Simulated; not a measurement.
# Zn2EuSb2, r2SCAN: a self-consistent calculation at fixed positions

Program: an electronic-structure code (development build), plane waves with its own PAW datasets. The cell is a known structure type with other elements put in, at an estimated volume. It was generated, and needn't be a real material.

## Input

Lengths are in Å, energies in eV and positions fractional. Keys for the starting density, mixing and convergence are left out.

```yaml
crystal:
  lattice:
    - [2.269699, 3.93123, 0.0]
    - [-2.269699, 3.93123, 0.0]
    - [0.0, 0.0, 7.783556]
  atoms:
    - { symbol: Zn, position: [0.3333, 0.3334, 0.6311] }
    - { symbol: Zn, position: [0.6667, 0.6666, 0.3689] }
    - { symbol: Eu, position: [0.0, 0.0, 0.0] }
    - { symbol: Sb, position: [0.3333, 0.3334, 0.2688] }
    - { symbol: Sb, position: [0.6667, 0.6666, 0.7312] }
kpoints:
  mp_grid: { grid: [5, 5, 3], shift: [0.0, 0.0, 0.0] }
magnetization:
  spin_polarized: false
scf:
  occupations: { method: fermi_dirac }
  lower_state_search: "off"
hamiltonian:
  pseudopotentials: { kind: paw }
  xc: r2scan
basis:
  ecutwfc: 500
```

## Result

- Free energy: -28424.9313 eV per cell, -5684.9863 eV per atom (its zero depends on the PAW datasets)
- Energy extrapolated to zero smearing: -28424.8491 eV per cell
- Valence electrons: 71
- k-points at the start of the run: 24
- Spin: not polarised

Electrons near each atom are the smooth valence density's integral over a sphere (radii in Å: Zn 1.40, Eu 1.40, Sb 1.40). The spheres may overlap, only waves up to 11 Å⁻¹ are summed, and the values aren't ionic charges.

| Atom | Electrons |
|---|---|
| Zn 1 | 11.11 |
| Zn 2 | 11.11 |
| Eu 3 | 14.67 |
| Sb 4 | 13.24 |
| Sb 5 | 13.24 |

Long-wave Fourier components of the smooth valence density, as its integral over the cell times exp(-iG·r), in electrons:

| h k l | d, Å | Re | Im |
|---|---|---|---|
| 0 0 1 | 7.784 | -3.29 | 0.00 |
| 0 1 0 | 3.931 | -8.64 | 0.00 |
| 1 1 0 | 3.931 | -8.62 | 0.00 |
| 1 0 0 | 3.931 | -8.62 | 0.00 |
| 0 0 2 | 3.892 | -10.7 | 0.00 |
| 0 1 1 | 3.509 | 12.5 | 0.00 |
| 0 1 -1 | 3.509 | 23.9 | 0.00 |
| 1 1 1 | 3.509 | 23.9 | 0.00 |
| 1 1 -1 | 3.509 | 12.5 | 0.00 |
| 1 0 1 | 3.509 | 12.5 | 0.00 |
| 1 0 -1 | 3.509 | 23.9 | 0.00 |
| 0 1 2 | 2.766 | 7.09 | 0.00 |
| 0 1 -2 | 2.766 | 28.2 | 0.00 |
| 1 1 2 | 2.766 | 28.2 | 0.00 |

A later search on this cell and these settings reached a state 19 meV per atom lower, so the state above isn't the ground state.
